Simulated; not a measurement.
# CeCu2Si2, PBE: a self-consistent calculation at fixed positions

Program: an electronic-structure code (development build), plane waves with its own PAW datasets. The cell matches entry 4500157 of the Crystallography Open Database, at 1.007 times its volume per atom.

## Input

Lengths are in Å, energies in eV and positions fractional. Keys for the starting density, mixing and convergence are left out.

```yaml
crystal:
  lattice:
    - [0.0, 4.101881, 0.0]
    - [4.101881, 0.0, 0.0]
    - [2.05094, 2.05094, -4.966965]
  atoms:
    - { symbol: Ce, position: [0.0, 0.0, 0.0] }
    - { symbol: Cu, position: [0.75, 0.25, 0.5] }
    - { symbol: Cu, position: [0.25, 0.75, 0.5] }
    - { symbol: Si, position: [0.37939, 0.37939, 0.24122] }
    - { symbol: Si, position: [0.62061, 0.62061, 0.75878] }
kpoints:
  mp_grid: { grid: [5, 5, 4], shift: [0.0, 0.0, 0.0] }
magnetization:
  spin_polarized: false
scf:
  occupations: { method: fermi_dirac }
  lower_state_search: "off"
hamiltonian:
  pseudopotentials: { kind: paw }
  xc: pbe
basis:
  ecutwfc: 420
```

## Result

- Free energy: -21100.5307 eV per cell, -4220.1061 eV per atom (its zero depends on the PAW datasets)
- Energy extrapolated to zero smearing: -21100.4380 eV per cell
- Valence electrons: 58
- k-points at the start of the run: 33
- Spin: not polarised

Electrons near each atom are the smooth valence density's integral over a sphere (radii in Å: Ce 1.40, Cu 1.40, Si 1.40). The spheres may overlap, only waves up to 11 Å⁻¹ are summed, and the values aren't ionic charges.

| Atom | Electrons |
|---|---|
| Ce 1 | 9.40 |
| Cu 2 | 18.77 |
| Cu 3 | 18.77 |
| Si 4 | 3.57 |
| Si 5 | 3.57 |

Long-wave Fourier components of the smooth valence density, as its integral over the cell times exp(-iG·r), in electrons:

| h k l | d, Å | Re | Im |
|---|---|---|---|
| 0 0 1 | 4.967 | -25.6 | 0.00 |
| 0 1 0 | 3.791 | 3.69 | 0.00 |
| 0 1 1 | 3.791 | 3.69 | 0.00 |
| 1 0 0 | 3.791 | 3.69 | 0.00 |
| 1 0 1 | 3.791 | 3.69 | 0.00 |
| 1 1 1 | 2.901 | -22.5 | 0.00 |
| 1 -1 0 | 2.901 | -22.5 | 0.00 |
| 0 1 -1 | 2.576 | 4.15 | 0.00 |
| 1 0 -1 | 2.576 | 4.15 | 0.00 |
| 0 1 2 | 2.576 | 4.15 | 0.00 |
| 1 0 2 | 2.576 | 4.15 | 0.00 |
| 1 1 0 | 2.505 | 29.6 | 0.00 |
| 1 -1 1 | 2.505 | 29.6 | 0.00 |
| 1 -1 -1 | 2.505 | 29.6 | 0.00 |

This state isn't known to be the ground state.
